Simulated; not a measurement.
# Cd2Ge4Se6Br4, r2SCAN: a self-consistent calculation at fixed positions

Program: an electronic-structure code (development build), plane waves with its own PAW datasets. The cell is a known structure type with other elements put in, then strained and with its atoms displaced. It was generated, and needn't be a real material.

## Input

Lengths are in Å, energies in eV and positions fractional. Keys for the starting density, mixing and convergence are left out.

```yaml
crystal:
  lattice:
    - [0.000482, 3.841335, 0.034194]
    - [9.958579, -1.91941, -0.075926]
    - [-4.312131, 1.829867, -10.234236]
  atoms:
    - { symbol: Cd, position: [0.380689, 0.163596, 0.441684] }
    - { symbol: Cd, position: [0.608583, 0.875148, 0.546029] }
    - { symbol: Ge, position: [0.080601, 0.252857, 0.195655] }
    - { symbol: Ge, position: [0.010972, 0.719075, 0.778031] }
    - { symbol: Ge, position: [0.690762, 0.329925, 0.927514] }
    - { symbol: Ge, position: [0.344095, 0.676184, 0.082118] }
    - { symbol: Se, position: [0.308084, 0.517699, 0.861801] }
    - { symbol: Se, position: [0.704859, 0.509868, 0.141034] }
    - { symbol: Se, position: [0.182108, 0.12897, 0.963455] }
    - { symbol: Se, position: [0.885155, 0.866061, 0.036338] }
    - { symbol: Se, position: [0.480454, 0.131018, 0.183844] }
    - { symbol: Se, position: [0.57789, 0.857099, 0.772703] }
    - { symbol: Br, position: [0.229008, 0.083946, 0.62824] }
    - { symbol: Br, position: [0.810679, 0.944263, 0.358389] }
    - { symbol: Br, position: [0.875219, 0.344174, 0.534475] }
    - { symbol: Br, position: [0.09772, 0.691479, 0.469973] }
kpoints:
  mp_grid: { grid: [5, 2, 2], shift: [0.0, 0.5, 0.5] }
magnetization:
  spin_polarized: false
scf:
  occupations: { method: cold, width: 0.0595 }
  lower_state_search: "off"
hamiltonian:
  pseudopotentials: { kind: paw }
  xc: r2scan
basis:
  ecutwfc: 500
```

## Result

- Free energy: -77790.2438 eV per cell, -4861.8902 eV per atom (its zero depends on the PAW datasets)
- Energy extrapolated to zero smearing: -77790.2450 eV per cell
- Valence electrons: 220
- k-points at the start of the run: 10
- Spin: not polarised

Electrons near each atom are the smooth valence density's integral over a sphere (radii in Å: Cd 1.40, Ge 1.40, Se 1.40, Br 1.40). The spheres may overlap, only waves up to 11 Å⁻¹ are summed, and the values aren't ionic charges.

| Atom | Electrons |
|---|---|
| Cd 1 | 18.86 |
| Cd 2 | 18.95 |
| Ge 3 | 13.22 |
| Ge 4 | 12.79 |
| Ge 5 | 12.63 |
| Ge 6 | 12.68 |
| Se 7 | 14.96 |
| Se 8 | 14.96 |
| Se 9 | 14.99 |
| Se 10 | 14.88 |
| Se 11 | 15.34 |
| Se 12 | 15.15 |
| Br 13 | 6.28 |
| Br 14 | 6.26 |
| Br 15 | 6.20 |
| Br 16 | 6.23 |

Long-wave Fourier components of the smooth valence density, as its integral over the cell times exp(-iG·r), in electrons:

| h k l | d, Å | Re | Im |
|---|---|---|---|
| 0 0 1 | 10.275 | 30.9 | -0.72 |
| 0 1 0 | 9.202 | 23.8 | 0.51 |
| 0 1 -1 | 8.706 | 6.09 | 2.00 |
| 0 1 1 | 5.835 | -59.9 | -2.95 |
| 0 1 -2 | 5.462 | 2.50 | -1.84 |
| 0 0 2 | 5.138 | 25.5 | -8.62 |
| 0 2 -1 | 4.967 | 33.8 | -9.83 |
| 0 2 0 | 4.601 | -22.2 | -6.32 |
| 0 2 -2 | 4.353 | -3.41 | 5.31 |
| 0 1 2 | 3.896 | 25.4 | -10.7 |
| 1 0 0 | 3.758 | -21.2 | -3.80 |
| 1 -1 1 | 3.744 | 0.39 | -10.6 |
| 0 1 -3 | 3.707 | -20.4 | 5.22 |
| 0 2 1 | 3.704 | -21.9 | -7.32 |

This state isn't known to be the ground state.
